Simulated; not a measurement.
# O4C4H2Li2, a composed functional: a self-consistent calculation at fixed positions

Program: an electronic-structure code (development build), plane waves with its own PAW datasets. The cell is strained, with displaced atoms. It was generated, and needn't be a real material.

## Input

Lengths are in Å, energies in eV and positions fractional. Keys for the starting density, mixing and convergence are left out.

```yaml
crystal:
  lattice:
    - [3.386518, -0.037542, -0.053117]
    - [0.927006, 5.045056, 0.055761]
    - [0.312678, 1.833402, 7.055039]
  atoms:
    - { symbol: O, position: [0.900003, 0.837409, 0.724847] }
    - { symbol: O, position: [0.087748, 0.186163, 0.290056] }
    - { symbol: O, position: [0.615091, 0.247138, 0.663797] }
    - { symbol: O, position: [0.396871, 0.713237, 0.379422] }
    - { symbol: C, position: [0.7834, 0.075043, 0.76068] }
    - { symbol: C, position: [0.186932, 0.93563, 0.242627] }
    - { symbol: C, position: [0.943578, 0.138821, 0.917335] }
    - { symbol: C, position: [0.059078, 0.893346, 0.073009] }
    - { symbol: H, position: [0.841986, 0.313531, 0.960433] }
    - { symbol: H, position: [0.131562, 0.686785, 0.065017] }
    - { symbol: Li, position: [0.472768, 0.652453, 0.618062] }
    - { symbol: Li, position: [0.588405, 0.293672, 0.401124] }
kpoints:
  mp_grid: { grid: [5, 4, 3], shift: [0.5, 0.5, 0.0] }
magnetization:
  spin_polarized: false
scf:
  occupations: { method: fermi_dirac, width: 0.0951 }
  lower_state_search: "off"
hamiltonian:
  pseudopotentials: { kind: paw }
  xc: { exchange: r2scan, correlation: pbe }
basis:
  ecutwfc: 500
```

## Result

- Free energy: -3722.2167 eV per cell, -310.1847 eV per atom (its zero depends on the PAW datasets)
- Energy extrapolated to zero smearing: -3722.2167 eV per cell
- Valence electrons: 48
- k-points at the start of the run: 30
- Spin: not polarised

Electrons near each atom are the smooth valence density's integral over a sphere (radii in Å: O 0.95, C 1.06, H 0.66, Li 1.40). The spheres may overlap, only waves up to 11 Å⁻¹ are summed, and the values aren't ionic charges.

| Atom | Electrons |
|---|---|
| O 1 | 5.96 |
| O 2 | 5.82 |
| O 3 | 6.43 |
| O 4 | 5.84 |
| C 5 | 6.66 |
| C 6 | 4.78 |
| C 7 | 4.63 |
| C 8 | 4.60 |
| H 9 | 0.95 |
| H 10 | 0.90 |
| Li 11 | 3.73 |
| Li 12 | 3.43 |

Long-wave Fourier components of the smooth valence density, as its integral over the cell times exp(-iG·r), in electrons:

| h k l | d, Å | Re | Im |
|---|---|---|---|
| 0 0 1 | 7.033 | -5.12 | 1.37 |
| 0 1 0 | 4.875 | 11.4 | -1.38 |
| 0 1 1 | 4.621 | 6.30 | 0.51 |
| 0 1 -1 | 3.586 | 3.55 | -1.54 |
| 0 0 2 | 3.516 | -10.8 | 1.43 |
| 1 0 0 | 3.337 | 4.06 | 1.51 |
| 0 1 2 | 3.296 | -4.82 | 1.47 |
| 1 0 -1 | 3.040 | 24.1 | 1.32 |
| 1 1 0 | 3.000 | 15.8 | 0.37 |
| 1 0 1 | 2.991 | -3.32 | -1.03 |
| 1 1 1 | 2.916 | -15.0 | 0.70 |
| 1 1 -1 | 2.627 | 11.0 | -0.12 |
| 1 -1 0 | 2.559 | 3.00 | 1.41 |
| 0 1 -2 | 2.549 | -6.65 | 2.10 |

This state isn't known to be the ground state.
